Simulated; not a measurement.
# Pd3Pt3, r2SCAN: a self-consistent calculation at fixed positions

Program: an electronic-structure code (development build), plane waves with its own PAW datasets. The cell is a known structure type with other elements put in, at an estimated volume. It was generated, and needn't be a real material.

## Input

Lengths are in Å, energies in eV and positions fractional. Keys for the starting density, mixing and convergence are left out.

```yaml
crystal:
  lattice:
    - [2.425152, 4.200485, 0.0]
    - [-2.425152, 4.200485, 0.0]
    - [0.0, 0.0, 4.014374]
  atoms:
    - { symbol: Pd, position: [0.5, 0.5, 0.0] }
    - { symbol: Pd, position: [0.5, 0.0, 0.0] }
    - { symbol: Pd, position: [0.0, 0.5, 0.0] }
    - { symbol: Pt, position: [0.0, 0.0, 0.0] }
    - { symbol: Pt, position: [0.3333, 0.3334, 0.5] }
    - { symbol: Pt, position: [0.6666, 0.6667, 0.5] }
kpoints:
  mp_grid: { grid: [4, 4, 5], shift: [0.0, 0.0, 0.0] }
magnetization:
  spin_polarized: false
scf:
  occupations: { method: methfessel_paxton, width: 0.2851 }
  lower_state_search: "off"
hamiltonian:
  pseudopotentials: { kind: paw }
  xc: r2scan
basis:
  ecutwfc: 500
```

## Result

- Free energy: -58558.7801 eV per cell, -9759.7967 eV per atom (its zero depends on the PAW datasets)
- Energy extrapolated to zero smearing: -58558.7711 eV per cell
- Valence electrons: 108
- k-points at the start of the run: 21
- Spin: not polarised

Electrons near each atom are the smooth valence density's integral over a sphere (radii in Å: Pd 1.40, Pt 1.40). The spheres may overlap, only waves up to 11 Å⁻¹ are summed, and the values aren't ionic charges.

| Atom | Electrons |
|---|---|
| Pd 1 | 18.57 |
| Pd 2 | 18.57 |
| Pd 3 | 18.57 |
| Pt 4 | 17.56 |
| Pt 5 | 17.55 |
| Pt 6 | 17.55 |

Long-wave Fourier components of the smooth valence density, as its integral over the cell times exp(-iG·r), in electrons:

| h k l | d, Å | Re | Im |
|---|---|---|---|
| 0 1 0 | 4.200 | -14.1 | 0.00 |
| 1 0 0 | 4.200 | -14.1 | 0.00 |
| 1 1 0 | 4.200 | -14.1 | 0.00 |
| 0 0 1 | 4.014 | 28.2 | 0.00 |
| 0 1 1 | 2.902 | 9.76 | 0.00 |
| 0 1 -1 | 2.902 | 9.76 | 0.00 |
| 1 0 1 | 2.902 | 9.76 | 0.00 |
| 1 0 -1 | 2.902 | 9.76 | 0.00 |
| 1 1 1 | 2.902 | 9.76 | 0.00 |
| 1 1 -1 | 2.902 | 9.76 | 0.00 |
| 1 -1 0 | 2.425 | 16.3 | 0.01 |
| 1 2 0 | 2.425 | 16.3 | -0.01 |
| 2 1 0 | 2.425 | 16.3 | 0.01 |
| 0 2 0 | 2.100 | 24.0 | 0.00 |

This state isn't known to be the ground state.
